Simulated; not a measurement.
# PSiC2H9, a composed functional: a self-consistent calculation at fixed positions

Program: an electronic-structure code (development build), plane waves with its own PAW datasets. The system is an isolated atom, molecule or cluster in a periodic box.

## Input

Lengths are in Å, energies in eV and positions fractional. Keys for the starting density, mixing and convergence are left out.

```yaml
crystal:
  lattice:
    - [13.238478, 0.0, 0.0]
    - [0.0, 15.355696, 0.0]
    - [0.0, 0.0, 13.352032]
  atoms:
    - { symbol: P, position: [0.394188882, 0.375454641, 0.539571567] }
    - { symbol: Si, position: [0.516492635, 0.452988565, 0.470237076] }
    - { symbol: C, position: [0.548788951, 0.546023029, 0.553535516] }
    - { symbol: C, position: [0.462037035, 0.615171228, 0.540088934] }
    - { symbol: H, position: [0.463295806, 0.327573072, 0.592176471] }
    - { symbol: H, position: [0.37996153, 0.435066785, 0.611561391] }
    - { symbol: H, position: [0.60926502, 0.398284112, 0.456487508] }
    - { symbol: H, position: [0.490875752, 0.477360441, 0.376730122] }
    - { symbol: H, position: [0.56186669, 0.519682772, 0.623269878] }
    - { symbol: H, position: [0.62003847, 0.575662981, 0.519784968] }
    - { symbol: H, position: [0.461581451, 0.627646418, 0.471151578] }
    - { symbol: H, position: [0.398737553, 0.586361342, 0.573966901] }
    - { symbol: H, position: [0.483367678, 0.672426928, 0.585244269] }
kpoints:
  mp_grid: { grid: [1, 1, 1], shift: [0.0, 0.0, 0.0] }
magnetization:
  spin_polarized: false
scf:
  occupations: { method: fermi_dirac }
  lower_state_search: "off"
hamiltonian:
  pseudopotentials: { kind: paw }
  xc: { exchange: r2scan, correlation: pbesol }
basis:
  ecutwfc: 500
```

## Result

- Free energy: -2054.0489 eV per cell, -158.0038 eV per atom (its zero depends on the PAW datasets)
- Energy extrapolated to zero smearing: -2054.0489 eV per cell
- Valence electrons: 26
- k-points at the start of the run: 1
- Spin: not polarised

Electrons near each atom are the smooth valence density's integral over a sphere (radii in Å: P 1.39, Si 1.40, C 1.06, H 0.66). The spheres may overlap, only waves up to 11 Å⁻¹ are summed, and the values aren't ionic charges.

| Atom | Electrons |
|---|---|
| P 1 | 5.15 |
| Si 2 | 4.31 |
| C 3 | 4.54 |
| C 4 | 4.79 |
| H 5 | 0.78 |
| H 6 | 0.81 |
| H 7 | 0.73 |
| H 8 | 0.83 |
| H 9 | 0.96 |
| H 10 | 0.83 |
| H 11 | 1.10 |
| H 12 | 0.94 |
| H 13 | 0.87 |

Long-wave Fourier components of the smooth valence density, as its integral over the cell times exp(-iG·r), in electrons:

| h k l | d, Å | Re | Im |
|---|---|---|---|
| 0 1 0 | 15.356 | -20.7 | -0.20 |
| 0 0 1 | 13.352 | -23.3 | 4.46 |
| 1 0 0 | 13.239 | -22.6 | -2.53 |
| 0 1 1 | 10.076 | 17.9 | -3.20 |
| 0 1 -1 | 10.076 | 19.2 | 3.26 |
| 1 1 0 | 10.027 | 16.5 | 0.66 |
| 1 -1 0 | 10.027 | 19.6 | 1.80 |
| 1 0 1 | 9.401 | 21.5 | -1.54 |
| 1 0 -1 | 9.401 | 19.1 | 5.96 |
| 1 1 1 | 8.018 | -14.8 | 1.56 |
| 1 1 -1 | 8.018 | -14.8 | -2.32 |
| 1 -1 1 | 8.018 | -19.0 | 1.70 |
| 1 -1 -1 | 8.018 | -16.0 | -5.12 |
| 0 2 0 | 7.678 | 8.87 | -0.38 |

This state isn't known to be the ground state.
